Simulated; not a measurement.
# CeMn, PBE: a self-consistent calculation at fixed positions

Program: an electronic-structure code (development build), plane waves with its own PAW datasets. The cell is a known structure type with other elements put in, then strained and with its atoms displaced. It was generated, and needn't be a real material.

## Input

Lengths are in Å, energies in eV and positions fractional. Keys for the starting density, mixing and convergence are left out.

```yaml
crystal:
  lattice:
    - [3.785343, 0.059346, 0.087929]
    - [0.059346, 3.627551, 0.056282]
    - [0.087929, 0.056282, 3.55903]
  atoms:
    - { symbol: Ce, position: [0.455615, 0.586316, 0.465638] }
    - { symbol: Mn, position: [0.037146, 0.004988, 0.052071] }
kpoints:
  mp_grid: { grid: [5, 5, 5], shift: [0.5, 0.0, 0.5] }
magnetization:
  spin_polarized: false
scf:
  occupations: { method: fermi_dirac }
  lower_state_search: "off"
hamiltonian:
  pseudopotentials: { kind: paw }
  xc: pbe
basis:
  ecutwfc: 420
```

## Result

- Free energy: -10473.0581 eV per cell, -5236.5290 eV per atom (its zero depends on the PAW datasets)
- Energy extrapolated to zero smearing: -10472.9683 eV per cell
- Valence electrons: 27
- k-points at the start of the run: 63
- Spin: not polarised

Electrons near each atom are the smooth valence density's integral over a sphere (radii in Å: Ce 1.40, Mn 1.40). The spheres may overlap, only waves up to 11 Å⁻¹ are summed, and the values aren't ionic charges.

| Atom | Electrons |
|---|---|
| Ce 1 | 9.43 |
| Mn 2 | 14.28 |

Long-wave Fourier components of the smooth valence density, as its integral over the cell times exp(-iG·r), in electrons:

| h k l | d, Å | Re | Im |
|---|---|---|---|
| 1 0 0 | 3.781 | 5.39 | -4.55 |
| 0 1 0 | 3.625 | 6.42 | 2.81 |
| 0 0 1 | 3.555 | 5.11 | -5.00 |
| 1 1 0 | 2.658 | 12.7 | -3.45 |
| 1 0 1 | 2.653 | 11.2 | -3.42 |
| 0 1 1 | 2.577 | 12.0 | -4.36 |
| 1 -1 0 | 2.577 | 11.4 | 0.53 |
| 1 0 -1 | 2.531 | 12.4 | 1.05 |
| 0 1 -1 | 2.501 | 10.9 | 0.55 |
| 1 1 1 | 2.188 | 4.60 | -4.46 |
| 1 -1 1 | 2.097 | 5.71 | -5.58 |
| 1 -1 -1 | 2.076 | 6.22 | -0.07 |
| 1 1 -1 | 2.074 | 6.16 | 1.33 |
| 2 0 0 | 1.890 | 7.19 | -2.54 |

This state isn't known to be the ground state.
